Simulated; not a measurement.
# Sn3O4Cl3P, PBE: a self-consistent calculation at fixed positions

Program: an electronic-structure code (development build), plane waves with its own PAW datasets. The cell is a known structure type with other elements put in, then strained and with its atoms displaced. It was generated, and needn't be a real material.

## Input

Lengths are in Å, energies in eV and positions fractional. Keys for the starting density, mixing and convergence are left out.

```yaml
crystal:
  lattice:
    - [6.619004, 3.751145, 1.815786]
    - [-6.529694, 3.639928, 1.720499]
    - [-0.051661, -7.374764, 1.732373]
  atoms:
    - { symbol: Sn, position: [0.613801, 0.593333, 0.254469] }
    - { symbol: Sn, position: [0.298026, 0.648085, 0.640435] }
    - { symbol: Sn, position: [0.645387, 0.252151, 0.635083] }
    - { symbol: O, position: [0.206995, 0.186841, 0.002424] }
    - { symbol: O, position: [0.990021, 0.17383, 0.199856] }
    - { symbol: O, position: [0.14827, 0.941858, 0.173206] }
    - { symbol: Cl, position: [0.36069, 0.496273, 0.824889] }
    - { symbol: Cl, position: [0.821344, 0.365648, 0.491658] }
    - { symbol: Cl, position: [0.469646, 0.794301, 0.350615] }
    - { symbol: O, position: [0.636837, 0.637091, 0.663461] }
    - { symbol: P, position: [0.034843, 0.000681, 0.032929] }
kpoints:
  mp_grid: { grid: [4, 4, 4], shift: [0.0, 0.0, 0.5] }
magnetization:
  spin_polarized: false
scf:
  occupations: { method: fermi_dirac }
  lower_state_search: "off"
hamiltonian:
  pseudopotentials: { kind: paw }
  xc: pbe
basis:
  ecutwfc: 420
```

## Result

- Free energy: -24337.3759 eV per cell, -2212.4887 eV per atom (its zero depends on the PAW datasets)
- Energy extrapolated to zero smearing: -24337.3759 eV per cell
- Valence electrons: 92
- k-points at the start of the run: 32
- Spin: not polarised

Electrons near each atom are the smooth valence density's integral over a sphere (radii in Å: Sn 1.40, O 0.95, Cl 1.28, P 1.39). The spheres may overlap, only waves up to 11 Å⁻¹ are summed, and the values aren't ionic charges.

| Atom | Electrons |
|---|---|
| Sn 1 | 12.14 |
| Sn 2 | 12.18 |
| Sn 3 | 12.22 |
| O 4 | 5.74 |
| O 5 | 5.66 |
| O 6 | 5.93 |
| Cl 7 | 6.42 |
| Cl 8 | 6.39 |
| Cl 9 | 6.36 |
| O 10 | 5.47 |
| P 11 | 7.69 |

Long-wave Fourier components of the smooth valence density, as its integral over the cell times exp(-iG·r), in electrons:

| h k l | d, Å | Re | Im |
|---|---|---|---|
| 1 -1 0 | 6.573 | 9.92 | 7.24 |
| 1 0 -1 | 6.482 | 11.6 | -6.09 |
| 0 1 -1 | 6.388 | 10.5 | 7.84 |
| 1 0 0 | 4.810 | -14.7 | -0.70 |
| 0 1 0 | 4.752 | -13.7 | 1.10 |
| 0 0 1 | 4.746 | -10.5 | -0.20 |
| 1 -1 1 | 3.858 | 18.7 | -16.9 |
| 1 -1 -1 | 3.837 | 23.7 | 11.9 |
| 1 1 -1 | 3.828 | 15.8 | -6.38 |
| 2 -1 -1 | 3.796 | -13.5 | -20.9 |
| 1 -2 1 | 3.740 | -2.43 | 23.7 |
| 1 1 -2 | 3.690 | -12.6 | 25.6 |
| 2 -1 0 | 3.362 | 11.6 | -5.02 |
| 2 0 -1 | 3.340 | 12.7 | 13.9 |

This state isn't known to be the ground state.
